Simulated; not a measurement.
# Tm2SO2, r2SCAN +U: a self-consistent calculation at fixed positions

Program: an electronic-structure code (development build), plane waves with its own PAW datasets. The cell is strained, with displaced atoms. It was generated, and needn't be a real material.

## Input

Lengths are in Å, energies in eV and positions fractional. Keys for the starting density, mixing and convergence are left out.

```yaml
crystal:
  lattice:
    - [1.862374, 3.166815, 0.069269]
    - [-1.818361, 3.141404, 0.089741]
    - [-0.035678, 0.15999, 6.690424]
  atoms:
    - { symbol: Tm, position: [0.306974, 0.366026, 0.263078], spin: 2.0 }
    - { symbol: Tm, position: [0.634601, 0.71357, 0.714759], spin: -2.0 }
    - { symbol: S, position: [0.004419, 0.02422, 0.006044] }
    - { symbol: O, position: [0.31332, 0.348028, 0.648022] }
    - { symbol: O, position: [0.677998, 0.689845, 0.376813] }
kpoints:
  mp_grid: { grid: [6, 6, 3], shift: [0.0, 0.0, 0.0] }
magnetization:
  spin_polarized: true
scf:
  occupations: { method: fermi_dirac }
hamiltonian:
  pseudopotentials: { kind: paw }
  xc: r2scan
  hubbard:
    projectors: all-electron-ortho-atomic
    sites: [{ species: Tm, l: f, u: 8.15, j: 0.68 }]
    double_counting: amf
basis:
  ecutwfc: 500
```

## Result

- Free energy: -27911.9041 eV per cell, -5582.3808 eV per atom (its zero depends on the PAW datasets)
- Energy extrapolated to zero smearing: -27911.9041 eV per cell
- Valence electrons: 64
- k-points at the start of the run: 56
- Spin: collinear, with every site's spin moment under 0.01 μB

Electrons near each atom are the smooth valence density's integral over a sphere (radii in Å: Tm 1.40, S 1.32, O 0.95). The spheres may overlap, only waves up to 11 Å⁻¹ are summed, and the values aren't ionic charges.

| Atom | Electrons |
|---|---|
| Tm 1 | 20.83 |
| Tm 2 | 20.99 |
| S 3 | 5.55 |
| O 4 | 5.82 |
| O 5 | 5.79 |

Long-wave Fourier components of the smooth valence density, as its integral over the cell times exp(-iG·r), in electrons:

| h k l | d, Å | Re | Im |
|---|---|---|---|
| 0 0 1 | 6.684 | -8.60 | -0.03 |
| 0 0 2 | 3.342 | -29.3 | -4.45 |
| 1 0 0 | 3.198 | -17.3 | -3.22 |
| 0 1 0 | 3.159 | -15.9 | 3.75 |
| 1 1 0 | 3.151 | -19.6 | 1.10 |
| 1 1 1 | 2.906 | 29.0 | -0.19 |
| 1 0 1 | 2.902 | -11.5 | -6.55 |
| 0 1 1 | 2.894 | -13.1 | 2.20 |
| 1 0 -1 | 2.868 | 26.7 | 2.84 |
| 0 1 -1 | 2.818 | 26.4 | -9.04 |
| 1 1 -1 | 2.798 | -11.5 | 2.66 |
| 1 1 2 | 2.351 | 14.2 | -1.50 |
| 0 1 2 | 2.336 | 14.1 | -0.76 |
| 1 0 2 | 2.328 | 13.9 | 6.85 |

This state isn't known to be the ground state. An open f shell has many self-consistent states, and a run often ends in a higher one.
